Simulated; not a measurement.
# SrBi, r2SCAN: a self-consistent calculation at fixed positions

Program: an electronic-structure code (development build), plane waves with its own PAW datasets. The cell is a known structure type with other elements put in, then strained and with its atoms displaced. It was generated, and needn't be a real material.

## Input

Lengths are in Å, energies in eV and positions fractional. Keys for the starting density, mixing and convergence are left out.

```yaml
crystal:
  lattice:
    - [0.058903, 3.444625, 3.492508]
    - [3.401578, 0.080831, 3.47058]
    - [3.442123, 3.463242, 0.040286]
  atoms:
    - { symbol: Sr, position: [0.988977, 0.022698, 0.031775] }
    - { symbol: Bi, position: [0.519963, 0.438222, 0.510865] }
kpoints:
  mp_grid: { grid: [5, 5, 5], shift: [0.5, 0.0, 0.5] }
magnetization:
  spin_polarized: false
scf:
  occupations: { method: fermi_dirac }
  lower_state_search: "off"
hamiltonian:
  pseudopotentials: { kind: paw }
  xc: r2scan
basis:
  ecutwfc: 500
```

## Result

- Free energy: -15967.4150 eV per cell, -7983.7075 eV per atom (its zero depends on the PAW datasets)
- Energy extrapolated to zero smearing: -15967.3613 eV per cell
- Valence electrons: 25
- k-points at the start of the run: 63
- Spin: not polarised

Electrons near each atom are the smooth valence density's integral over a sphere (radii in Å: Sr 1.40, Bi 1.40). The spheres may overlap, only waves up to 11 Å⁻¹ are summed, and the values aren't ionic charges.

| Atom | Electrons |
|---|---|
| Sr 1 | 8.02 |
| Bi 2 | 12.96 |

Long-wave Fourier components of the smooth valence density, as its integral over the cell times exp(-iG·r), in electrons:

| h k l | d, Å | Re | Im |
|---|---|---|---|
| 1 1 1 | 4.021 | -4.24 | -3.64 |
| 0 0 1 | 3.959 | -4.27 | -0.50 |
| 1 0 0 | 3.929 | -4.09 | 1.68 |
| 0 1 0 | 3.896 | -3.45 | -4.67 |
| 1 1 0 | 3.461 | 14.1 | 1.98 |
| 1 0 1 | 3.412 | 14.0 | -2.42 |
| 0 1 1 | 3.391 | 13.4 | 1.09 |
| 2 1 1 | 2.452 | 9.48 | -0.29 |
| 1 1 2 | 2.441 | 9.05 | -0.82 |
| 1 2 1 | 2.428 | 8.17 | 1.91 |
| 1 0 -1 | 2.416 | 9.23 | 0.56 |
| 0 1 -1 | 2.408 | 8.73 | 2.80 |
| 1 -1 0 | 2.371 | 8.29 | -2.15 |
| 2 2 1 | 2.099 | -1.72 | -2.99 |

This state isn't known to be the ground state.
